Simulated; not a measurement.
# MoF6Nb, PBEsol with spin-orbit coupling: a self-consistent calculation at fixed positions

Program: an electronic-structure code (development build), plane waves with its own PAW datasets. The cell is a known structure type with other elements put in, at an estimated volume. It was generated, and needn't be a real material.

## Input

Lengths are in Å, energies in eV and positions fractional. Keys for the starting density, mixing and convergence are left out.

```yaml
crystal:
  lattice:
    - [5.079071, 0.0, 0.0]
    - [-2.539536, 4.39861, 0.0]
    - [-2.539536, 1.466203, 4.697883]
  atoms:
    - { symbol: Mo, position: [0.5, 0.5, 0.5], spin: 2, spin_axis: [1.0, 0.0, 0.0] }
    - { symbol: F, position: [0.242, 0.118, 0.751] }
    - { symbol: F, position: [0.882, 0.373, 0.751] }
    - { symbol: F, position: [0.627, 0.758, 0.751] }
    - { symbol: F, position: [0.758, 0.882, 0.249] }
    - { symbol: F, position: [0.118, 0.627, 0.249] }
    - { symbol: F, position: [0.373, 0.242, 0.249] }
    - { symbol: Nb, position: [0.0, 0.0, 0.0], spin: 1, spin_axis: [1.0, 0.0, 0.0] }
kpoints:
  mp_grid: { grid: [4, 4, 4], shift: [0.0, 0.0, 0.0] }
magnetization:
  noncollinear: true
  spin_orbit: true
scf:
  occupations: { method: fermi_dirac }
hamiltonian:
  pseudopotentials: { kind: paw_fr }
  xc: pbesol
basis:
  ecutwfc: 420
```

## Result

- Free energy: -14199.4758 eV per cell, -1774.9345 eV per atom (its zero depends on the PAW datasets)
- Energy extrapolated to zero smearing: -14199.4069 eV per cell
- Valence electrons: 69
- k-points at the start of the run: 36
- Spin: spinor wavefunctions
- Total spin moment of the cell: about (-0.9, 0.3, -0.1) μB

Electrons near each atom are the smooth valence density's integral over a sphere (radii in Å: Mo 1.40, F 0.96, Nb 1.40). The spheres may overlap, only waves up to 11 Å⁻¹ are summed, and the values aren't ionic charges. The spin moments are the program's own, under a smooth weight round each atom that overlaps its neighbours', so an atom can show some of a neighbour's spin and they needn't add up to the total.

| Atom | Electrons | Spin moment (x, y, z), μB |
|---|---|---|
| Mo 1 | 13.06 | -1.60, 0.38, -0.18 |
| F 2 | 6.79 | -0.04, 0.02, -0.01 |
| F 3 | 6.79 | -0.04, 0.02, -0.01 |
| F 4 | 6.79 | -0.04, 0.02, 0.00 |
| F 5 | 6.79 | -0.04, 0.02, -0.01 |
| F 6 | 6.79 | -0.04, 0.02, -0.01 |
| F 7 | 6.79 | -0.04, 0.02, 0.00 |
| Nb 8 | 12.23 | 0.93, -0.14, 0.10 |

Long-wave Fourier components of the smooth valence density, as its integral over the cell times exp(-iG·r), in electrons:

| h k l | d, Å | Re | Im |
|---|---|---|---|
| 0 0 1 | 4.698 | -0.83 | 0.00 |
| 0 1 0 | 4.199 | 0.05 | 0.00 |
| 1 -1 -1 | 4.199 | 0.05 | 0.00 |
| 1 0 0 | 4.199 | 0.05 | 0.00 |
| 0 1 1 | 3.731 | 22.1 | 0.00 |
| 1 -1 0 | 3.731 | 22.1 | 0.00 |
| 1 0 -1 | 3.731 | 22.1 | 0.00 |
| 0 1 -1 | 2.750 | 9.13 | 0.00 |
| 1 -1 -2 | 2.750 | 9.13 | 0.00 |
| 1 0 1 | 2.750 | 9.13 | 0.00 |
| 1 -2 -1 | 2.539 | -1.93 | 0.00 |
| 1 1 0 | 2.539 | -1.93 | 0.00 |
| 2 -1 -1 | 2.539 | -1.93 | 0.00 |
| 0 1 2 | 2.373 | -1.57 | 0.00 |

This state isn't known to be the ground state.
